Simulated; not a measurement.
# Al3CePd2K3Br3, PBE: a self-consistent calculation at fixed positions

Program: an electronic-structure code (development build), plane waves with its own PAW datasets. The cell is a stack of two films. It was generated, and needn't be a real material.

## Input

Lengths are in Å, energies in eV and positions fractional. Keys for the starting density, mixing and convergence are left out.

```yaml
crystal:
  lattice:
    - [4.968953, -0.057048, -0.001957]
    - [-2.533881, 4.391448, 0.002543]
    - [-0.005863, 0.005412, 14.831104]
  atoms:
    - { symbol: Al, position: [0.64117, 0.71381, 0.237897] }
    - { symbol: Al, position: [0.703051, 0.237278, 0.219977] }
    - { symbol: Al, position: [0.214567, 0.242396, 0.240164] }
    - { symbol: Ce, position: [0.210981, 0.747343, 0.101071] }
    - { symbol: Pd, position: [0.533823, 0.41343, 0.074658] }
    - { symbol: Pd, position: [0.836912, 0.046051, 0.063659] }
    - { symbol: K, position: [0.94023, 0.712332, 0.398757] }
    - { symbol: K, position: [0.247789, 0.382353, 0.615673] }
    - { symbol: K, position: [0.62129, 0.04054, 0.832305] }
    - { symbol: Br, position: [0.58558, 0.071268, 0.515892] }
    - { symbol: Br, position: [0.951597, 0.744497, 0.719415] }
    - { symbol: Br, position: [0.32182, 0.41446, 0.949357] }
kpoints:
  mp_grid: { grid: [4, 4, 2], shift: [0.5, 0.0, 0.0] }
magnetization:
  spin_polarized: false
scf:
  occupations: { method: fermi_dirac }
  lower_state_search: "off"
hamiltonian:
  pseudopotentials: { kind: paw }
  xc: pbe
basis:
  ecutwfc: 420
```

## Result

- Free energy: -35104.5354 eV per cell, -2925.3779 eV per atom (its zero depends on the PAW datasets)
- Energy extrapolated to zero smearing: -35104.4083 eV per cell
- Valence electrons: 105
- k-points at the start of the run: 16
- Spin: not polarised

Electrons near each atom are the smooth valence density's integral over a sphere (radii in Å: Al 1.40, Ce 1.40, Pd 1.40, K 1.40, Br 1.40). The spheres may overlap, only waves up to 11 Å⁻¹ are summed, and the values aren't ionic charges.

| Atom | Electrons |
|---|---|
| Al 1 | 2.39 |
| Al 2 | 2.40 |
| Al 3 | 2.36 |
| Ce 4 | 9.51 |
| Pd 5 | 17.79 |
| Pd 6 | 17.37 |
| K 7 | 7.88 |
| K 8 | 7.84 |
| K 9 | 7.82 |
| Br 10 | 6.11 |
| Br 11 | 6.11 |
| Br 12 | 6.49 |

Long-wave Fourier components of the smooth valence density, as its integral over the cell times exp(-iG·r), in electrons:

| h k l | d, Å | Re | Im |
|---|---|---|---|
| 0 0 1 | 14.831 | 31.3 | -12.5 |
| 0 0 2 | 7.415 | 21.9 | -30.0 |
| 0 0 3 | 4.944 | 3.77 | -31.7 |
| 0 1 0 | 4.362 | 1.37 | -5.10 |
| 1 -1 0 | 4.360 | 8.21 | 2.93 |
| 1 0 0 | 4.275 | -6.00 | 9.58 |
| 0 1 1 | 4.186 | 4.00 | -5.91 |
| 1 -1 -1 | 4.184 | 13.7 | 12.4 |
| 0 1 -1 | 4.184 | -0.61 | -11.1 |
| 1 -1 1 | 4.182 | 2.61 | 4.75 |
| 1 0 -1 | 4.108 | -14.6 | 8.27 |
| 1 0 1 | 4.108 | -5.73 | 6.60 |
| 0 1 2 | 3.761 | -9.18 | -3.78 |
| 1 -1 -2 | 3.760 | 0.83 | 15.5 |

This state isn't known to be the ground state.
